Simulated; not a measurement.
# CuCoPO7, PBE: a self-consistent calculation at fixed positions

Program: an electronic-structure code (development build), plane waves with its own PAW datasets. The cell is a crystal's, with a point defect. It was generated, and needn't be a real material.

## Input

Lengths are in Å, energies in eV and positions fractional. Keys for the starting density, mixing and convergence are left out.

```yaml
crystal:
  lattice:
    - [1.695868, -4.106336, 0.030273]
    - [2.529182, 1.998027, 3.976355]
    - [-2.517695, -2.062314, 4.015758]
  atoms:
    - { symbol: Cu, position: [0.695977, 0.915724, 0.543364] }
    - { symbol: Co, position: [0.724042, 0.273245, 0.890673] }
    - { symbol: P, position: [0.129892, 0.788256, 0.035434] }
    - { symbol: O, position: [0.986335, 0.256334, 0.598405] }
    - { symbol: O, position: [0.466805, 0.261188, 0.220847] }
    - { symbol: O, position: [0.484544, 0.532099, 0.567638] }
    - { symbol: O, position: [0.231116, 0.535291, 0.126313] }
    - { symbol: O, position: [0.425301, 0.985027, 0.860784] }
    - { symbol: O, position: [0.965946, 0.64804, 0.887605] }
    - { symbol: O, position: [0.945422, 0.019717, 0.117082] }
kpoints:
  mp_grid: { grid: [4, 4, 4], shift: [0.5, 0.5, 0.0] }
magnetization:
  spin_polarized: false
scf:
  occupations: { method: methfessel_paxton, width: 0.1305 }
  lower_state_search: "off"
hamiltonian:
  pseudopotentials: { kind: paw }
  xc: pbe
total_charge: -2
basis:
  ecutwfc: 420
```

## Result

- Free energy: -16450.3236 eV per cell, -1645.0324 eV per atom (its zero depends on the PAW datasets)
- Energy extrapolated to zero smearing: -16450.3221 eV per cell
- Valence electrons: 85
- k-points at the start of the run: 32
- Spin: not polarised

Electrons near each atom are the smooth valence density's integral over a sphere (radii in Å: Cu 1.40, Co 1.39, P 1.39, O 0.95). The spheres may overlap, only waves up to 11 Å⁻¹ are summed, and the values aren't ionic charges.

| Atom | Electrons |
|---|---|
| Cu 1 | 18.69 |
| Co 2 | 17.76 |
| P 3 | 11.08 |
| O 4 | 5.60 |
| O 5 | 5.48 |
| O 6 | 5.44 |
| O 7 | 5.94 |
| O 8 | 6.04 |
| O 9 | 6.14 |
| O 10 | 5.83 |

Long-wave Fourier components of the smooth valence density, as its integral over the cell times exp(-iG·r), in electrons:

| h k l | d, Å | Re | Im |
|---|---|---|---|
| 0 0 1 | 4.920 | 5.24 | 13.5 |
| 0 1 0 | 4.891 | 9.38 | -7.46 |
| 1 0 0 | 4.262 | -5.01 | 21.7 |
| 0 1 1 | 3.996 | -6.45 | -7.44 |
| 1 0 1 | 3.668 | -5.99 | -9.81 |
| 1 -1 0 | 3.620 | -9.52 | 11.5 |
| 0 1 -1 | 3.107 | -9.71 | -12.1 |
| 1 -1 1 | 2.936 | -18.5 | -35.1 |
| 1 1 1 | 2.933 | 23.8 | 0.13 |
| 1 1 0 | 2.919 | 4.23 | 15.5 |
| 1 0 -1 | 2.906 | 21.4 | -6.09 |
| 1 -1 -1 | 2.897 | -17.0 | -10.6 |
| 0 0 2 | 2.460 | 14.8 | -4.06 |
| 0 1 2 | 2.454 | 13.9 | 4.42 |

This state isn't known to be the ground state.
